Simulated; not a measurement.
# InAg2Ce, r2SCAN: a self-consistent calculation at fixed positions

Program: an electronic-structure code (development build), plane waves with its own PAW datasets. The cell matches entry 1509773 of the Crystallography Open Database, at 0.978 times its volume per atom.

## Input

Lengths are in Å, energies in eV and positions fractional. Keys for the starting density, mixing and convergence are left out.

```yaml
crystal:
  lattice:
    - [0.0, 3.52808971, 3.52808971]
    - [3.52808971, 0.0, 3.52808971]
    - [3.52808971, 3.52808971, 0.0]
  atoms:
    - { symbol: In, position: [0.5, 0.5, 0.5] }
    - { symbol: Ag, position: [0.25, 0.25, 0.25] }
    - { symbol: Ag, position: [0.75, 0.75, 0.75] }
    - { symbol: Ce, position: [0.0, 0.0, 0.0] }
kpoints:
  mp_grid: { grid: [5, 5, 5], shift: [0.0, 0.0, 0.0] }
magnetization:
  spin_polarized: false
scf:
  occupations: { method: fermi_dirac }
  lower_state_search: standard
hamiltonian:
  pseudopotentials: { kind: paw }
  xc: r2scan
basis:
  ecutwfc: 500
```

## Result

- Free energy: -27410.6117 eV per cell, -6852.6529 eV per atom (its zero depends on the PAW datasets)
- Energy extrapolated to zero smearing: -27410.5130 eV per cell
- Valence electrons: 63
- k-points at the start of the run: 10
- Spin: not polarised

Electrons near each atom are the smooth valence density's integral over a sphere (radii in Å: In 1.40, Ag 1.40, Ce 1.40). The spheres may overlap, only waves up to 11 Å⁻¹ are summed, and the values aren't ionic charges.

| Atom | Electrons |
|---|---|
| In 1 | 11.47 |
| Ag 2 | 18.16 |
| Ag 3 | 18.16 |
| Ce 4 | 9.32 |

Long-wave Fourier components of the smooth valence density, as its integral over the cell times exp(-iG·r), in electrons:

| h k l | d, Å | Re | Im |
|---|---|---|---|
| 0 0 1 | 4.074 | -2.65 | 0.00 |
| 0 1 0 | 4.074 | -2.65 | 0.00 |
| 1 0 0 | 4.074 | -2.65 | 0.00 |
| 1 1 1 | 4.074 | -2.65 | 0.00 |
| 0 1 1 | 3.528 | -13.7 | 0.00 |
| 1 0 1 | 3.528 | -13.7 | 0.00 |
| 1 1 0 | 3.528 | -13.7 | 0.00 |
| 0 1 -1 | 2.495 | 30.9 | 0.00 |
| 1 0 -1 | 2.495 | 30.9 | 0.00 |
| 1 1 2 | 2.495 | 30.9 | 0.00 |
| 1 2 1 | 2.495 | 30.9 | 0.00 |
| 1 -1 0 | 2.495 | 30.9 | 0.00 |
| 2 1 1 | 2.495 | 30.9 | 0.00 |
| 0 1 2 | 2.127 | -3.21 | 0.00 |

This state isn't known to be the ground state.
